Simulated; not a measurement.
# PLiS4Zn, a composed functional: a self-consistent calculation at fixed positions

Program: an electronic-structure code (development build), plane waves with its own PAW datasets. The cell is a known structure type with other elements put in, at an estimated volume, with no exact symmetry. It was generated, and needn't be a real material.

## Input

Lengths are in Å, energies in eV and positions fractional. Keys for the starting density, mixing and convergence are left out.

```yaml
crystal:
  lattice:
    - [0.09450027, 5.71246267, 0.20003818]
    - [5.77621001, 0.09450027, 0.06305843]
    - [2.88637419, 2.74810198, -4.32163831]
  atoms:
    - { symbol: P, position: [0.766691, 0.266921, 0.50906] }
    - { symbol: Li, position: [0.465818, 0.470851, 0.095092] }
    - { symbol: S, position: [0.426186, 0.886743, 0.708105] }
    - { symbol: S, position: [0.053978, 0.111913, 0.316249] }
    - { symbol: S, position: [0.873162, 0.327113, 0.696962] }
    - { symbol: S, position: [0.659007, 0.621422, 0.231298] }
    - { symbol: Zn, position: [0.011439, 0.030151, 0.009739] }
kpoints:
  mp_grid: { grid: [4, 4, 4], shift: [0.0, 0.0, 0.5] }
magnetization:
  spin_polarized: false
scf:
  occupations: { method: cold, width: 0.2499 }
  lower_state_search: "off"
hamiltonian:
  pseudopotentials: { kind: paw }
  xc: { exchange: { pbe: 0.54, b88: 0.46 }, correlation: pbesol }
basis:
  ecutwfc: 420
```

## Result

- Free energy: -7919.3833 eV per cell, -1131.3405 eV per atom (its zero depends on the PAW datasets)
- Energy extrapolated to zero smearing: -7919.3833 eV per cell
- Valence electrons: 44
- k-points at the start of the run: 32
- Spin: not polarised

Electrons near each atom are the smooth valence density's integral over a sphere (radii in Å: P 1.39, Li 1.40, S 1.32, Zn 1.40). The spheres may overlap, only waves up to 11 Å⁻¹ are summed, and the values aren't ionic charges.

| Atom | Electrons |
|---|---|
| P 1 | 6.04 |
| Li 2 | 3.07 |
| S 3 | 5.19 |
| S 4 | 5.61 |
| S 5 | 6.08 |
| S 6 | 5.40 |
| Zn 7 | 11.39 |

Long-wave Fourier components of the smooth valence density, as the integral over the cell of the density times exp(-iG·r), in electrons:

| h k l | d, Å | Re | Im |
|---|---|---|---|
| 1 0 0 | 4.957 | 9.10 | 5.46 |
| 0 1 0 | 4.887 | 8.85 | -6.23 |
| 0 1 1 | 4.797 | 7.50 | 5.04 |
| 1 0 1 | 4.654 | 6.72 | -5.34 |
| 0 0 1 | 4.444 | 5.07 | -1.68 |
| 1 1 1 | 4.122 | 7.80 | -1.07 |
| 1 -1 0 | 3.993 | 8.95 | 3.64 |
| 1 1 0 | 3.124 | 12.5 | -12.5 |
| 1 -1 -1 | 3.023 | 13.3 | 11.6 |
| 1 1 2 | 2.929 | 8.60 | 3.77 |
| 1 -1 1 | 2.921 | 11.2 | -10.7 |
| 0 2 1 | 2.886 | 1.97 | -6.46 |
| 2 0 1 | 2.850 | 2.28 | -2.85 |
| 1 0 -1 | 2.707 | 5.18 | -1.35 |

This state isn't known to be the ground state.
